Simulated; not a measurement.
# Cr2Se2, PBE +U: a self-consistent calculation at fixed positions

Program: an electronic-structure code (development build), plane waves with its own PAW datasets. The cell is a known structure type with other elements put in, at an estimated volume. It was generated, and needn't be a real material.

## Input

Lengths are in Å, energies in eV and positions fractional. Keys for the starting density, mixing and convergence are left out.

```yaml
crystal:
  lattice:
    - [2.96312448, 2.96312448, 0.0]
    - [-2.96312448, 2.96312448, 0.0]
    - [0.0, 0.0, 5.92624895]
  atoms:
    - { symbol: Cr, position: [0.0, 0.0, 0.0], spin: 3.0 }
    - { symbol: Cr, position: [0.5, 0.5, 0.5], spin: 3.0 }
    - { symbol: Se, position: [0.5, 0.0, 0.25] }
    - { symbol: Se, position: [0.0, 0.5, 0.75] }
kpoints:
  mp_grid: { grid: [4, 4, 3], shift: [0.5, 0.5, 0.5] }
magnetization:
  spin_polarized: true
scf:
  occupations: { method: fermi_dirac, width: 0.0153 }
hamiltonian:
  pseudopotentials: { kind: paw }
  xc: pbe
  hubbard:
    sites: [{ species: Cr, l: d, u_eff: 6.02 }]
    projectors: all-electron-ortho-atomic
basis:
  ecutwfc: 420
```

## Result

- Free energy: -17690.1358 eV per cell, -4422.5339 eV per atom (its zero depends on the PAW datasets)
- Energy extrapolated to zero smearing: -17690.1332 eV per cell
- Valence electrons: 60
- k-points at the start of the run: 6
- Spin: collinear
- Total spin moment of the cell: about 8.0 μB

Electrons near each atom are the smooth valence density's integral over a sphere (radii in Å: Cr 1.40, Se 1.40). The spheres may overlap, only waves up to 11 Å⁻¹ are summed, and the values aren't ionic charges. The spin moments are the program's own, from other spheres that don't overlap.

| Atom | Electrons | Spin moment, μB |
|---|---|---|
| Cr 1 | 13.09 | 3.86 |
| Cr 2 | 13.09 | 3.86 |
| Se 3 | 15.12 | -0.38 |
| Se 4 | 15.12 | -0.38 |

Long-wave Fourier components of the smooth valence density, as the integral over the cell of the density times exp(-iG·r), in electrons:

| h k l | d, Å | Re | Im |
|---|---|---|---|
| 0 1 1 | 3.421 | 20.3 | -23.6 |
| 0 1 -1 | 3.421 | 20.3 | 23.6 |
| 1 0 1 | 3.421 | 20.3 | 23.6 |
| 1 0 -1 | 3.421 | 20.3 | -23.6 |
| 1 1 0 | 2.963 | -2.88 | 0.00 |
| 1 -1 0 | 2.963 | -2.88 | 0.00 |
| 0 0 2 | 2.963 | -2.90 | 0.00 |
| 0 2 0 | 2.095 | 30.4 | 0.00 |
| 2 0 0 | 2.095 | 30.4 | 0.00 |
| 1 1 2 | 2.095 | 30.4 | 0.00 |
| 1 1 -2 | 2.095 | 30.4 | 0.00 |
| 1 -1 2 | 2.095 | 30.4 | 0.00 |
| 1 -1 -2 | 2.095 | 30.4 | 0.00 |
| 1 2 1 | 1.787 | 11.8 | 13.7 |

This state isn't known to be the ground state.
